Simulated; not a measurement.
# Ag2InMg, PBE: a self-consistent calculation at fixed positions

Program: an electronic-structure code (development build), plane waves with its own PAW datasets. The cell is a known structure type with other elements put in, then strained and with its atoms displaced. It was generated, and needn't be a real material.

## Input

Lengths are in Å, energies in eV and positions fractional. Keys for the starting density, mixing and convergence are left out.

```yaml
crystal:
  lattice:
    - [-0.018977, 3.380301, 3.346157]
    - [3.278594, 0.006842, 3.320338]
    - [3.317215, 3.393103, -0.031779]
  atoms:
    - { symbol: Ag, position: [0.26991, 0.215973, 0.249823] }
    - { symbol: Ag, position: [0.74683, 0.727563, 0.753718] }
    - { symbol: In, position: [0.024649, 0.037397, 0.008024] }
    - { symbol: Mg, position: [0.421251, 0.48582, 0.506542] }
kpoints:
  mp_grid: { grid: [5, 5, 5], shift: [0.0, 0.5, 0.0] }
magnetization:
  spin_polarized: false
scf:
  occupations: { method: fermi_dirac }
  lower_state_search: "off"
hamiltonian:
  pseudopotentials: { kind: paw }
  xc: pbe
basis:
  ecutwfc: 420
```

## Result

- Free energy: -22702.7019 eV per cell, -5675.6755 eV per atom (its zero depends on the PAW datasets)
- Energy extrapolated to zero smearing: -22702.6891 eV per cell
- Valence electrons: 61
- k-points at the start of the run: 63
- Spin: not polarised

Electrons near each atom are the smooth valence density's integral over a sphere (radii in Å: Ag 1.40, In 1.40, Mg 1.40). The spheres may overlap, only waves up to 11 Å⁻¹ are summed, and the values aren't ionic charges.

| Atom | Electrons |
|---|---|
| Ag 1 | 18.16 |
| Ag 2 | 18.14 |
| In 3 | 11.62 |
| Mg 4 | 9.05 |

Long-wave Fourier components of the smooth valence density, as its integral over the cell times exp(-iG·r), in electrons:

| h k l | d, Å | Re | Im |
|---|---|---|---|
| 0 0 1 | 3.896 | 1.67 | -0.14 |
| 1 0 0 | 3.876 | 0.02 | -5.06 |
| 1 1 1 | 3.846 | 2.24 | -7.87 |
| 0 1 0 | 3.836 | 2.09 | -2.62 |
| 1 0 1 | 3.383 | -12.4 | 3.35 |
| 1 1 0 | 3.349 | -13.1 | -2.42 |
| 0 1 1 | 3.307 | -11.3 | -6.43 |
| 0 1 -1 | 2.382 | 32.2 | 3.59 |
| 2 1 1 | 2.378 | 28.4 | 3.38 |
| 1 0 -1 | 2.374 | 31.6 | 1.76 |
| 1 1 2 | 2.372 | 31.0 | 2.36 |
| 1 -1 0 | 2.358 | 31.2 | -1.66 |
| 1 2 1 | 2.333 | 28.7 | 5.85 |
| 1 0 2 | 2.042 | 0.20 | -3.64 |

This state isn't known to be the ground state.
